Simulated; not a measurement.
# Zr2Re4, LDA with spin-orbit coupling: a self-consistent calculation at fixed positions

Program: an electronic-structure code (development build), plane waves with its own PAW datasets. The cell is a known structure type with other elements put in, at an estimated volume. It was generated, and needn't be a real material.

## Input

Lengths are in Å, energies in eV and positions fractional. Keys for the starting density, mixing and convergence are left out.

```yaml
crystal:
  lattice:
    - [0.0, 3.74619368, 3.74619368]
    - [3.74619368, 0.0, 3.74619368]
    - [3.74619368, 3.74619368, 0.0]
  atoms:
    - { symbol: Zr, position: [0.0, 0.0, 0.0] }
    - { symbol: Zr, position: [0.25, 0.25, 0.25] }
    - { symbol: Re, position: [0.625, 0.625, 0.625], spin: 2, spin_axis: [0.70711, 0.70711, 0.0] }
    - { symbol: Re, position: [0.125, 0.625, 0.625], spin: 2, spin_axis: [0.70711, 0.70711, 0.0] }
    - { symbol: Re, position: [0.625, 0.625, 0.125], spin: 2, spin_axis: [0.70711, 0.70711, 0.0] }
    - { symbol: Re, position: [0.625, 0.125, 0.625], spin: 2, spin_axis: [0.70711, 0.70711, 0.0] }
kpoints:
  mp_grid: { grid: [4, 4, 4], shift: [0.0, 0.0, 0.0] }
magnetization:
  noncollinear: true
  spin_orbit: true
scf:
  occupations: { method: fermi_dirac }
hamiltonian:
  pseudopotentials: { kind: paw_fr }
  xc: lda
basis:
  ecutwfc: 420
```

## Result

- Free energy: -50692.5459 eV per cell, -8448.7577 eV per atom (its zero depends on the PAW datasets)
- Energy extrapolated to zero smearing: -50692.4665 eV per cell
- Valence electrons: 84
- k-points at the start of the run: 18
- Spin: spinor wavefunctions, with every site's spin moment under 0.01 μB

Electrons near each atom are the smooth valence density's integral over a sphere (radii in Å: Zr 1.40, Re 1.40). The spheres may overlap, only waves up to 11 Å⁻¹ are summed, and the values aren't ionic charges.

| Atom | Electrons |
|---|---|
| Zr 1 | 10.02 |
| Zr 2 | 10.02 |
| Re 3 | 13.90 |
| Re 4 | 13.90 |
| Re 5 | 13.90 |
| Re 6 | 13.90 |

Long-wave Fourier components of the smooth valence density, as its integral over the cell times exp(-iG·r), in electrons:

| h k l | d, Å | Re | Im |
|---|---|---|---|
| 0 0 1 | 4.326 | -7.36 | 7.36 |
| 0 1 0 | 4.326 | -7.36 | 7.36 |
| 1 0 0 | 4.326 | -7.36 | 7.36 |
| 1 1 1 | 4.326 | -7.36 | -7.36 |
| 1 2 1 | 2.649 | 10.0 | 0.00 |
| 2 1 1 | 2.649 | 10.0 | 0.00 |
| 0 1 -1 | 2.649 | 10.0 | 0.00 |
| 1 0 -1 | 2.649 | 10.0 | 0.00 |
| 1 1 2 | 2.649 | 10.0 | 0.00 |
| 1 -1 0 | 2.649 | 10.0 | 0.00 |
| 0 1 2 | 2.259 | 11.8 | 11.8 |
| 0 2 1 | 2.259 | 11.8 | 11.8 |
| 1 0 2 | 2.259 | 11.8 | 11.8 |
| 1 1 -1 | 2.259 | 11.8 | -11.8 |

This state isn't known to be the ground state.
